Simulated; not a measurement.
# Ag3Zr, HSE06 with spin-orbit coupling: a self-consistent calculation at fixed positions

Program: an electronic-structure code (development build), plane waves with its own PAW datasets. The cell is a known structure type with other elements put in, then strained and with its atoms displaced. It was generated, and needn't be a real material.

## Input

Lengths are in Å, energies in eV and positions fractional. Keys for the starting density, mixing and convergence are left out.

```yaml
crystal:
  lattice:
    - [4.125215, 0.039107, 0.004929]
    - [0.039107, 4.183497, -0.033688]
    - [0.004929, -0.033688, 4.16432]
  atoms:
    - { symbol: Ag, position: [0.975173, 0.51081, 0.513007] }
    - { symbol: Ag, position: [0.464502, 0.031614, 0.497133] }
    - { symbol: Ag, position: [0.491821, 0.508625, 0.993625] }
    - { symbol: Zr, position: [0.01861, 0.024202, 0.000848] }
kpoints:
  mp_grid: { grid: [3, 3, 3], shift: [0, 0, 0] }
magnetization:
  noncollinear: true
  spin_orbit: true
scf:
  occupations: { method: fermi_dirac }
hamiltonian:
  pseudopotentials: { kind: paw_fr }
  xc: hse06
basis:
  ecutwfc: 420
```

## Result

The hybrid ran on the mesh above. Its free energy and density were then corrected to a 5×4×4 mesh, by adding the change that a PBE run showed between the two meshes.

- Free energy: -26962.5603 eV per cell, -6740.6401 eV per atom (its zero depends on the PAW datasets)
- Valence electrons: 69
- k-points at the start of the run: 14
- Spin: spinor wavefunctions, with every site's spin moment under 0.01 μB

Electrons near each atom are the smooth valence density's integral over a sphere (radii in Å: Ag 1.40, Zr 1.40). The spheres may overlap, only waves up to 11 Å⁻¹ are summed, and the values aren't ionic charges.

| Atom | Electrons |
|---|---|
| Ag 1 | 18.24 |
| Ag 2 | 18.27 |
| Ag 3 | 18.25 |
| Zr 4 | 9.86 |

Long-wave Fourier components of the smooth valence density, as its integral over the cell times exp(-iG·r), in electrons:

| h k l | d, Å | Re | Im |
|---|---|---|---|
| 0 1 0 | 4.183 | -7.63 | -2.37 |
| 0 0 1 | 4.164 | -7.26 | 1.54 |
| 1 0 0 | 4.125 | -7.15 | -2.72 |
| 0 1 -1 | 2.975 | -6.55 | 3.21 |
| 1 1 0 | 2.965 | -6.99 | -2.99 |
| 1 0 1 | 2.934 | -7.14 | 0.25 |
| 0 1 1 | 2.927 | -6.79 | -0.34 |
| 1 0 -1 | 2.926 | -6.76 | -1.16 |
| 1 -1 0 | 2.909 | -5.46 | -6.31 |
| 1 1 -1 | 2.426 | 35.5 | 0.28 |
| 1 1 1 | 2.404 | 35.2 | -0.26 |
| 1 -1 1 | 2.400 | 34.2 | 7.49 |
| 1 -1 -1 | 2.370 | 33.5 | 7.93 |
| 0 2 0 | 2.091 | 29.1 | -6.62 |

A later search on this cell and these settings reached a state 12 meV per atom lower, so the state above isn't the ground state.
